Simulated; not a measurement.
# P6N10, PBE: a self-consistent calculation at fixed positions

Program: an electronic-structure code (development build), plane waves with its own PAW datasets. The cell is disordered. It was generated, and needn't be a real material.

## Input

Lengths are in Å, energies in eV and positions fractional. Keys for the starting density, mixing and convergence are left out.

```yaml
crystal:
  lattice:
    - [6.008226, 0.415133, -0.482763]
    - [-0.527706, 5.863588, -0.201663]
    - [-0.189288, -0.429208, 5.883362]
  atoms:
    - { symbol: P, position: [0.408965, 0.936617, 0.662022] }
    - { symbol: P, position: [0.817439, 0.35888, 0.974077] }
    - { symbol: P, position: [0.199489, 0.155114, 0.980193] }
    - { symbol: P, position: [0.11447, 0.534876, 0.718198] }
    - { symbol: P, position: [0.033037, 0.195583, 0.381095] }
    - { symbol: P, position: [0.947194, 0.798884, 0.042409] }
    - { symbol: "N", position: [0.483777, 0.430695, 0.145862] }
    - { symbol: "N", position: [0.421304, 0.15807, 0.344253] }
    - { symbol: "N", position: [0.772821, 0.604445, 0.31985] }
    - { symbol: "N", position: [0.807809, 0.986677, 0.717701] }
    - { symbol: "N", position: [0.453098, 0.340811, 0.773479] }
    - { symbol: "N", position: [0.69903, 0.956536, 0.294665] }
    - { symbol: "N", position: [0.508243, 0.566667, 0.524323] }
    - { symbol: "N", position: [0.168933, 0.527768, 0.235435] }
    - { symbol: "N", position: [0.712494, 0.284684, 0.563776] }
    - { symbol: "N", position: [0.059885, 0.807688, 0.447993] }
kpoints:
  mp_grid: { grid: [3, 3, 3], shift: [0.5, 0.0, 0.5] }
magnetization:
  spin_polarized: false
scf:
  occupations: { method: fermi_dirac }
  lower_state_search: "off"
hamiltonian:
  pseudopotentials: { kind: paw }
  xc: pbe
basis:
  ecutwfc: 420
```

## Result

- Free energy: -8332.0386 eV per cell, -520.7524 eV per atom (its zero depends on the PAW datasets)
- Energy extrapolated to zero smearing: -8331.8801 eV per cell
- Valence electrons: 80
- k-points at the start of the run: 14
- Spin: not polarised

Electrons near each atom are the smooth valence density's integral over a sphere (radii in Å: P 1.39, N 1.02). The spheres may overlap, only waves up to 11 Å⁻¹ are summed, and the values aren't ionic charges.

| Atom | Electrons |
|---|---|
| P 1 | 3.95 |
| P 2 | 4.08 |
| P 3 | 4.16 |
| P 4 | 4.00 |
| P 5 | 4.08 |
| P 6 | 4.10 |
| N 7 | 4.25 |
| N 8 | 4.28 |
| N 9 | 4.25 |
| N 10 | 4.29 |
| N 11 | 4.35 |
| N 12 | 4.23 |
| N 13 | 4.22 |
| N 14 | 4.30 |
| N 15 | 4.27 |
| N 16 | 4.34 |

Long-wave Fourier components of the smooth valence density, as its integral over the cell times exp(-iG·r), in electrons:

| h k l | d, Å | Re | Im |
|---|---|---|---|
| 1 0 0 | 5.998 | -1.40 | 3.80 |
| 0 1 0 | 5.856 | -4.69 | -6.23 |
| 0 0 1 | 5.829 | -9.92 | -5.84 |
| 1 0 -1 | 4.453 | 3.61 | -1.18 |
| 0 1 -1 | 4.370 | -5.78 | -6.37 |
| 1 -1 0 | 4.255 | 5.45 | -5.34 |
| 1 1 0 | 4.128 | 2.54 | 12.3 |
| 1 0 1 | 3.951 | 3.35 | -4.93 |
| 0 1 1 | 3.927 | 1.00 | 0.05 |
| 1 1 -1 | 3.650 | -3.94 | -6.02 |
| 1 -1 -1 | 3.449 | 4.71 | 3.12 |
| 1 -1 1 | 3.425 | 1.10 | -2.33 |
| 1 1 1 | 3.144 | -2.57 | 6.02 |
| 2 0 0 | 2.999 | 1.77 | 0.01 |

This state isn't known to be the ground state.
